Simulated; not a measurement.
# H2Ru3Er, PBE: a self-consistent calculation at fixed positions

Program: an electronic-structure code (development build), plane waves with its own PAW datasets. The cell is a known structure type with other elements put in, then strained and with its atoms displaced. It was generated, and needn't be a real material.

## Input

Lengths are in Å, energies in eV and positions fractional. Keys for the starting density, mixing and convergence are left out.

```yaml
crystal:
  lattice:
    - [2.78733, 4.828569, -0.001426]
    - [-2.791941, 4.831231, -0.001142]
    - [-0.000157, -0.000818, 3.079666]
  atoms:
    - { symbol: H, position: [0.321054, 0.295003, 0.008689] }
    - { symbol: H, position: [0.648451, 0.730429, 0.032814] }
    - { symbol: Ru, position: [0.511659, 0.456628, 0.484977] }
    - { symbol: Ru, position: [0.545238, 0.947321, 0.542498] }
    - { symbol: Ru, position: [0.987528, 0.526562, 0.521582] }
    - { symbol: Er, position: [0.954894, 0.024193, 0.872297] }
kpoints:
  mp_grid: { grid: [4, 4, 6], shift: [0.0, 0.0, 0.5] }
magnetization:
  spin_polarized: false
scf:
  occupations: { method: fermi_dirac }
  lower_state_search: "off"
hamiltonian:
  pseudopotentials: { kind: paw }
  xc: pbe
basis:
  ecutwfc: 420
```

## Result

- Free energy: -29751.3418 eV per cell, -4958.5570 eV per atom (its zero depends on the PAW datasets)
- Energy extrapolated to zero smearing: -29751.0072 eV per cell
- Valence electrons: 72
- k-points at the start of the run: 48
- Spin: not polarised

Electrons near each atom are the smooth valence density's integral over a sphere (radii in Å: H 0.66, Ru 1.40, Er 1.40). The spheres may overlap, only waves up to 11 Å⁻¹ are summed, and the values aren't ionic charges.

| Atom | Electrons |
|---|---|
| H 1 | 0.54 |
| H 2 | 0.63 |
| Ru 3 | 14.94 |
| Ru 4 | 15.21 |
| Ru 5 | 15.03 |
| Er 6 | 20.17 |

Long-wave Fourier components of the smooth valence density, as its integral over the cell times exp(-iG·r), in electrons:

| h k l | d, Å | Re | Im |
|---|---|---|---|
| 0 1 0 | 4.833 | 4.66 | 0.15 |
| 1 1 0 | 4.830 | 3.74 | 5.51 |
| 1 0 0 | 4.829 | 4.19 | 10.7 |
| 0 0 1 | 3.080 | -17.6 | 13.5 |
| 1 2 0 | 2.790 | 7.04 | -10.1 |
| 1 -1 0 | 2.790 | 5.90 | 6.05 |
| 2 1 0 | 2.788 | 4.52 | 2.55 |
| 0 1 -1 | 2.597 | 16.9 | -14.2 |
| 1 1 -1 | 2.597 | 17.5 | -6.26 |
| 1 0 -1 | 2.597 | 19.2 | -10.0 |
| 0 1 1 | 2.597 | 17.7 | 7.95 |
| 1 0 1 | 2.596 | 12.6 | 7.85 |
| 1 1 1 | 2.596 | 15.1 | 4.54 |
| 0 2 0 | 2.417 | 30.4 | 2.64 |

This state isn't known to be the ground state.
